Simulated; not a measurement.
# Ni2Cr4O8, r2SCAN: a self-consistent calculation at fixed positions

Program: an electronic-structure code (development build), plane waves with its own PAW datasets. The cell is strained, with displaced atoms. It was generated, and needn't be a real material.

## Input

Lengths are in Å, energies in eV and positions fractional. Keys for the starting density, mixing and convergence are left out.

```yaml
crystal:
  lattice:
    - [0.182047, 5.844919, -0.054558]
    - [5.436116, 0.182047, 0.066103]
    - [2.760839, 3.053299, -4.294321]
  atoms:
    - { symbol: Ni, position: [0.681128, 0.384591, 0.211045] }
    - { symbol: Ni, position: [0.373739, 0.60789, 0.773987] }
    - { symbol: Cr, position: [0.0029, 0.987991, 0.032351] }
    - { symbol: Cr, position: [0.996861, 0.485059, 0.510481] }
    - { symbol: Cr, position: [0.501751, 0.005073, 0.004606] }
    - { symbol: Cr, position: [0.006357, 0.984598, 0.526219] }
    - { symbol: O, position: [0.244936, 0.236079, 0.524165] }
    - { symbol: O, position: [0.180189, 0.708669, 0.071326] }
    - { symbol: O, position: [0.770767, 0.250588, 0.541672] }
    - { symbol: O, position: [0.257172, 0.21207, 0.014762] }
    - { symbol: O, position: [0.806496, 0.737796, 0.49451] }
    - { symbol: O, position: [0.744463, 0.796773, 0.952471] }
    - { symbol: O, position: [0.253453, 0.749973, 0.47525] }
    - { symbol: O, position: [0.76224, 0.246365, 0.974441] }
kpoints:
  mp_grid: { grid: [4, 4, 4], shift: [0.0, 0.5, 0.5] }
magnetization:
  spin_polarized: false
scf:
  occupations: { method: fermi_dirac }
  lower_state_search: "off"
hamiltonian:
  pseudopotentials: { kind: paw }
  xc: r2scan
basis:
  ecutwfc: 500
```

## Result

- Free energy: -29767.0048 eV per cell, -2126.2146 eV per atom (its zero depends on the PAW datasets)
- Energy extrapolated to zero smearing: -29766.7299 eV per cell
- Valence electrons: 140
- k-points at the start of the run: 32
- Spin: not polarised

Electrons near each atom are the smooth valence density's integral over a sphere (radii in Å: Ni 1.38, Cr 1.40, O 0.95). The spheres may overlap, only waves up to 11 Å⁻¹ are summed, and the values aren't ionic charges.

| Atom | Electrons |
|---|---|
| Ni 1 | 18.12 |
| Ni 2 | 18.05 |
| Cr 3 | 14.36 |
| Cr 4 | 15.41 |
| Cr 5 | 14.95 |
| Cr 6 | 14.57 |
| O 7 | 5.70 |
| O 8 | 5.84 |
| O 9 | 5.84 |
| O 10 | 5.86 |
| O 11 | 5.87 |
| O 12 | 5.87 |
| O 13 | 5.77 |
| O 14 | 5.86 |

Long-wave Fourier components of the smooth valence density, as the integral over the cell of the density times exp(-iG·r), in electrons:

| h k l | d, Å | Re | Im |
|---|---|---|---|
| 1 0 1 | 4.873 | -8.21 | -1.55 |
| 1 0 0 | 4.784 | 10.3 | 2.83 |
| 0 1 0 | 4.640 | 0.43 | -0.34 |
| 0 1 1 | 4.539 | 4.01 | -2.80 |
| 0 0 1 | 4.299 | 5.39 | 1.07 |
| 1 1 1 | 4.109 | -1.91 | 2.08 |
| 1 -1 0 | 3.851 | -3.73 | -3.14 |
| 1 1 0 | 2.977 | 25.2 | -0.52 |
| 1 1 2 | 2.964 | -28.5 | -4.06 |
| 2 0 1 | 2.917 | -25.9 | -0.03 |
| 1 -1 1 | 2.912 | -27.3 | 6.20 |
| 1 -1 -1 | 2.826 | 25.7 | -6.66 |
| 0 2 1 | 2.713 | 26.1 | -1.26 |
| 1 0 2 | 2.593 | 34.2 | -9.58 |

This state isn't known to be the ground state. Spin polarisation was switched off, and a magnetic state may lie much lower.
